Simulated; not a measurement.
# Mg6Ir2, revPBE with spin-orbit coupling: a self-consistent calculation at fixed positions

Program: an electronic-structure code (development build), plane waves with its own PAW datasets. The cell matches entry 1523606 of the Crystallography Open Database, at 1.016 times its volume per atom.

## Input

Lengths are in Å, energies in eV and positions fractional. Keys for the starting density, mixing and convergence are left out.

```yaml
crystal:
  lattice:
    - [4.57343, 0.0, 0.0]
    - [-2.286715, 3.960707, 0.0]
    - [0.0, 0.0, 8.273194]
  atoms:
    - { symbol: Mg, position: [0.3333, 0.6667, 0.583] }
    - { symbol: Mg, position: [0.6666, 0.3333, 0.083] }
    - { symbol: Mg, position: [0.3333, 0.6667, 0.917] }
    - { symbol: Mg, position: [0.6667, 0.3334, 0.417] }
    - { symbol: Mg, position: [0.0, 0.0, 0.25] }
    - { symbol: Mg, position: [0.0, 0.0, 0.75] }
    - { symbol: Ir, position: [0.3333, 0.6667, 0.25] }
    - { symbol: Ir, position: [0.6666, 0.3333, 0.75] }
kpoints:
  mp_grid: { grid: [5, 5, 2], shift: [0.0, 0.0, 0.0] }
magnetization:
  noncollinear: true
  spin_orbit: true
scf:
  occupations: { method: fermi_dirac }
hamiltonian:
  pseudopotentials: { kind: paw_fr }
  xc: revpbe
basis:
  ecutwfc: 420
```

## Result

- Free energy: -35511.0188 eV per cell, -4438.8774 eV per atom (its zero depends on the PAW datasets)
- Energy extrapolated to zero smearing: -35510.9618 eV per cell
- Valence electrons: 94
- k-points at the start of the run: 26
- Spin: spinor wavefunctions, with every site's spin moment under 0.01 μB

Electrons near each atom are the smooth valence density's integral over a sphere (radii in Å: Mg 1.40, Ir 1.40). The spheres may overlap, only waves up to 11 Å⁻¹ are summed, and the values aren't ionic charges.

| Atom | Electrons |
|---|---|
| Mg 1 | 9.05 |
| Mg 2 | 9.05 |
| Mg 3 | 9.05 |
| Mg 4 | 9.05 |
| Mg 5 | 9.20 |
| Mg 6 | 9.20 |
| Ir 7 | 15.98 |
| Ir 8 | 15.98 |

Long-wave Fourier components of the smooth valence density, as its integral over the cell times exp(-iG·r), in electrons:

| h k l | d, Å | Re | Im |
|---|---|---|---|
| 0 0 2 | 4.137 | -25.5 | 0.00 |
| 0 1 0 | 3.961 | -12.5 | 0.00 |
| 1 0 0 | 3.961 | -12.5 | -0.01 |
| 1 -1 0 | 3.961 | -12.5 | -0.01 |
| 0 1 1 | 3.572 | 6.98 | 0.00 |
| 0 1 -1 | 3.572 | -6.97 | 0.00 |
| 1 0 1 | 3.572 | -6.97 | -0.01 |
| 1 0 -1 | 3.572 | 6.97 | 0.00 |
| 1 -1 1 | 3.572 | 6.97 | 0.00 |
| 1 -1 -1 | 3.572 | -6.97 | 0.00 |
| 0 1 2 | 2.861 | -11.5 | 0.00 |
| 0 1 -2 | 2.861 | -11.5 | 0.00 |
| 1 0 2 | 2.861 | -11.5 | 0.01 |
| 1 0 -2 | 2.861 | -11.4 | 0.00 |

This state isn't known to be the ground state.
